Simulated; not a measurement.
# W4Mg4K2Cu2O4, PBE: a self-consistent calculation at fixed positions

Program: an electronic-structure code (development build), plane waves with its own PAW datasets. The cell is a stack of two films. It was generated, and needn't be a real material.

## Input

Lengths are in Å, energies in eV and positions fractional. Keys for the starting density, mixing and convergence are left out.

```yaml
crystal:
  lattice:
    - [5.099872, 0.145168, 0.07787]
    - [0.167465, 5.654235, -0.002851]
    - [0.210212, -0.006672, 13.804248]
  atoms:
    - { symbol: W, position: [0.618092, 0.063135, 0.228739] }
    - { symbol: W, position: [0.617399, 0.042064, 0.534501] }
    - { symbol: W, position: [0.112733, 0.683864, 0.229132] }
    - { symbol: W, position: [0.111495, 0.700738, 0.534531] }
    - { symbol: Mg, position: [0.601003, 0.553036, 0.073354] }
    - { symbol: Mg, position: [0.63027, 0.574206, 0.383033] }
    - { symbol: Mg, position: [0.127294, 0.20197, 0.074595] }
    - { symbol: Mg, position: [0.120058, 0.193853, 0.3766] }
    - { symbol: K, position: [0.965432, 0.57866, 0.898714] }
    - { symbol: K, position: [0.457364, 0.656803, 0.703603] }
    - { symbol: Cu, position: [0.960532, 0.129816, 0.807306] }
    - { symbol: Cu, position: [0.453345, 0.110282, 0.803905] }
    - { symbol: O, position: [0.708986, 0.966924, 0.835903] }
    - { symbol: O, position: [0.20771, 0.324441, 0.776949] }
    - { symbol: O, position: [0.70007, 0.334096, 0.777571] }
    - { symbol: O, position: [0.234872, 0.944113, 0.833831] }
kpoints:
  mp_grid: { grid: [4, 3, 2], shift: [0.5, 0.5, 0.5] }
magnetization:
  spin_polarized: false
scf:
  occupations: { method: fermi_dirac }
  lower_state_search: "off"
hamiltonian:
  pseudopotentials: { kind: paw }
  xc: pbe
basis:
  ecutwfc: 420
```

## Result

- Free energy: -67801.2142 eV per cell, -4237.5759 eV per atom (its zero depends on the PAW datasets)
- Energy extrapolated to zero smearing: -67800.9876 eV per cell
- Valence electrons: 176
- k-points at the start of the run: 12
- Spin: not polarised

Electrons near each atom are the smooth valence density's integral over a sphere (radii in Å: W 1.40, Mg 1.40, K 1.40, Cu 1.40, O 0.95). The spheres may overlap, only waves up to 11 Å⁻¹ are summed, and the values aren't ionic charges.

| Atom | Electrons |
|---|---|
| W 1 | 11.75 |
| W 2 | 11.79 |
| W 3 | 11.75 |
| W 4 | 11.84 |
| Mg 5 | 8.68 |
| Mg 6 | 8.68 |
| Mg 7 | 8.66 |
| Mg 8 | 8.67 |
| K 9 | 7.93 |
| K 10 | 7.98 |
| Cu 11 | 21.02 |
| Cu 12 | 22.05 |
| O 13 | 5.98 |
| O 14 | 5.75 |
| O 15 | 5.66 |
| O 16 | 5.95 |

Long-wave Fourier components of the smooth valence density, as its integral over the cell times exp(-iG·r), in electrons:

| h k l | d, Å | Re | Im |
|---|---|---|---|
| 0 0 1 | 13.799 | 5.68 | 27.4 |
| 0 0 2 | 6.900 | -37.5 | 27.0 |
| 0 1 0 | 5.647 | 23.2 | -16.4 |
| 0 1 -1 | 5.231 | -18.6 | -36.8 |
| 0 1 1 | 5.222 | 21.1 | 5.30 |
| 1 0 0 | 5.092 | -0.81 | -1.37 |
| 1 0 1 | 4.825 | 7.63 | -3.55 |
| 1 0 -1 | 4.730 | 4.32 | 3.47 |
| 0 0 3 | 4.600 | -53.2 | -21.2 |
| 0 1 -2 | 4.375 | -38.9 | 4.77 |
| 0 1 2 | 4.365 | -0.60 | 33.9 |
| 1 0 2 | 4.158 | 3.94 | 12.8 |
| 1 0 -2 | 4.038 | 9.54 | -7.16 |
| 1 1 0 | 3.896 | -5.44 | 0.59 |

This state isn't known to be the ground state.
